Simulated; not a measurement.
# O7In2Ge2NBiCa3, a composed functional: a self-consistent calculation at fixed positions

Program: an electronic-structure code (development build), plane waves with its own PAW datasets. The cell is a stack of two films. It was generated, and needn't be a real material.

## Input

Lengths are in Å, energies in eV and positions fractional. Keys for the starting density, mixing and convergence are left out.

```yaml
crystal:
  lattice:
    - [4.956894, -0.028788, -0.024061]
    - [0.316278, 5.219318, -0.016857]
    - [-0.05102, -0.03058, 10.729988]
  atoms:
    - { symbol: O, position: [0.198885, 0.775689, 0.264089] }
    - { symbol: O, position: [0.032836, 0.070424, 0.055975] }
    - { symbol: O, position: [0.316278, 0.499922, 0.479012] }
    - { symbol: O, position: [0.486427, 0.14695, 0.221202] }
    - { symbol: O, position: [0.852254, 0.811295, 0.465495] }
    - { symbol: O, position: [0.894132, 0.40452, 0.314895] }
    - { symbol: O, position: [0.526989, 0.759109, 0.045526] }
    - { symbol: In, position: [0.628626, 0.168067, 0.428882] }
    - { symbol: In, position: [0.761527, 0.367506, 0.103029] }
    - { symbol: Ge, position: [0.327249, 0.946241, 0.133349] }
    - { symbol: Ge, position: [0.059159, 0.600188, 0.379047] }
    - { symbol: "N", position: [0.340012, 0.746225, 0.873311] }
    - { symbol: Bi, position: [0.835852, 0.273955, 0.646521] }
    - { symbol: Ca, position: [0.314794, 0.753252, 0.644825] }
    - { symbol: Ca, position: [0.830051, 0.7572, 0.87962] }
    - { symbol: Ca, position: [0.32797, 0.276298, 0.871131] }
kpoints:
  mp_grid: { grid: [4, 4, 2], shift: [0.5, 0.0, 0.5] }
magnetization:
  spin_polarized: false
scf:
  occupations: { method: fermi_dirac }
  lower_state_search: "off"
hamiltonian:
  pseudopotentials: { kind: paw }
  xc: { exchange: { rpw86: 0.13, rpbe: 0.87 }, correlation: lda }
basis:
  ecutwfc: 420
```

## Result

- Free energy: -42500.3405 eV per cell, -2656.2713 eV per atom (its zero depends on the PAW datasets)
- Energy extrapolated to zero smearing: -42500.2600 eV per cell
- Valence electrons: 146
- k-points at the start of the run: 16
- Spin: not polarised

Electrons near each atom are the smooth valence density's integral over a sphere (radii in Å: O 0.95, In 1.40, Ge 1.40, N 1.02, Bi 1.40, Ca 1.40). The spheres may overlap, only waves up to 11 Å⁻¹ are summed, and the values aren't ionic charges.

| Atom | Electrons |
|---|---|
| O 1 | 5.89 |
| O 2 | 5.79 |
| O 3 | 5.81 |
| O 4 | 5.87 |
| O 5 | 5.78 |
| O 6 | 6.05 |
| O 7 | 5.80 |
| In 8 | 11.43 |
| In 9 | 11.49 |
| Ge 10 | 15.59 |
| Ge 11 | 16.37 |
| N 12 | 4.63 |
| Bi 13 | 13.05 |
| Ca 14 | 8.49 |
| Ca 15 | 8.51 |
| Ca 16 | 8.45 |

Long-wave Fourier components of the smooth valence density, as its integral over the cell times exp(-iG·r), in electrons:

| h k l | d, Å | Re | Im |
|---|---|---|---|
| 0 0 1 | 10.729 | -1.91 | -19.4 |
| 0 0 2 | 5.365 | 8.34 | -0.46 |
| 0 1 0 | 5.221 | -1.53 | 1.14 |
| 1 0 0 | 4.949 | 1.48 | -0.92 |
| 0 1 -1 | 4.705 | 15.6 | 6.43 |
| 0 1 1 | 4.684 | 14.6 | 0.09 |
| 1 0 -1 | 4.510 | -8.48 | -5.26 |
| 1 0 1 | 4.479 | -14.6 | -8.19 |
| 0 1 -2 | 3.753 | 10.9 | 19.2 |
| 0 1 2 | 3.731 | -11.5 | -14.0 |
| 1 1 0 | 3.694 | 10.1 | -2.35 |
| 1 0 -2 | 3.655 | -3.48 | -0.76 |
| 1 0 2 | 3.621 | -0.60 | 19.4 |
| 0 0 3 | 3.576 | -3.47 | -14.6 |

This state isn't known to be the ground state.
